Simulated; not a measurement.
# Co2Sc, PBE: a self-consistent calculation at fixed positions

Program: an electronic-structure code (development build), plane waves with its own PAW datasets. The cell is a crystal's, with a point defect. It was generated, and needn't be a real material.

## Input

Lengths are in Å, energies in eV and positions fractional. Keys for the starting density, mixing and convergence are left out.

```yaml
crystal:
  lattice:
    - [0.114168, 2.970309, 3.168515]
    - [3.127741, -0.03899, 3.321673]
    - [3.084977, 3.080704, 0.003773]
  atoms:
    - { symbol: Co, position: [0.189035, 0.269027, 0.290239] }
    - { symbol: Co, position: [0.708731, 0.757092, 0.794309] }
    - { symbol: Sc, position: [0.494351, 0.563586, 0.478497] }
kpoints:
  mp_grid: { grid: [5, 5, 5], shift: [0.0, 0.5, 0.5] }
magnetization:
  spin_polarized: false
scf:
  occupations: { method: fermi_dirac }
  lower_state_search: "off"
hamiltonian:
  pseudopotentials: { kind: paw }
  xc: pbe
basis:
  ecutwfc: 420
```

## Result

- Free energy: -12385.1827 eV per cell, -4128.3942 eV per atom (its zero depends on the PAW datasets)
- Energy extrapolated to zero smearing: -12385.0631 eV per cell
- Valence electrons: 45
- k-points at the start of the run: 63
- Spin: not polarised

Electrons near each atom are the smooth valence density's integral over a sphere (radii in Å: Co 1.39, Sc 1.40). The spheres may overlap, only waves up to 11 Å⁻¹ are summed, and the values aren't ionic charges.

| Atom | Electrons |
|---|---|
| Co 1 | 16.31 |
| Co 2 | 16.29 |
| Sc 3 | 9.73 |

Long-wave Fourier components of the smooth valence density, as its integral over the cell times exp(-iG·r), in electrons:

| h k l | d, Å | Re | Im |
|---|---|---|---|
| 0 1 0 | 3.672 | -7.78 | 2.95 |
| 1 1 1 | 3.619 | -8.07 | 1.69 |
| 0 0 1 | 3.614 | -6.81 | -1.10 |
| 1 0 0 | 3.446 | -5.35 | 0.32 |
| 1 1 0 | 3.237 | -19.0 | -8.66 |
| 0 1 1 | 3.046 | -17.6 | 6.96 |
| 1 0 1 | 3.042 | -18.9 | -0.30 |
| 1 2 1 | 2.277 | 25.1 | -5.14 |
| 0 1 -1 | 2.272 | 25.0 | 1.43 |
| 1 1 2 | 2.180 | 24.3 | -6.36 |
| 2 1 1 | 2.165 | 23.9 | 5.06 |
| 1 0 -1 | 2.164 | 21.5 | 10.9 |
| 1 -1 0 | 2.126 | 22.5 | 9.75 |
| 1 2 0 | 1.981 | -2.62 | 2.86 |

This state isn't known to be the ground state.
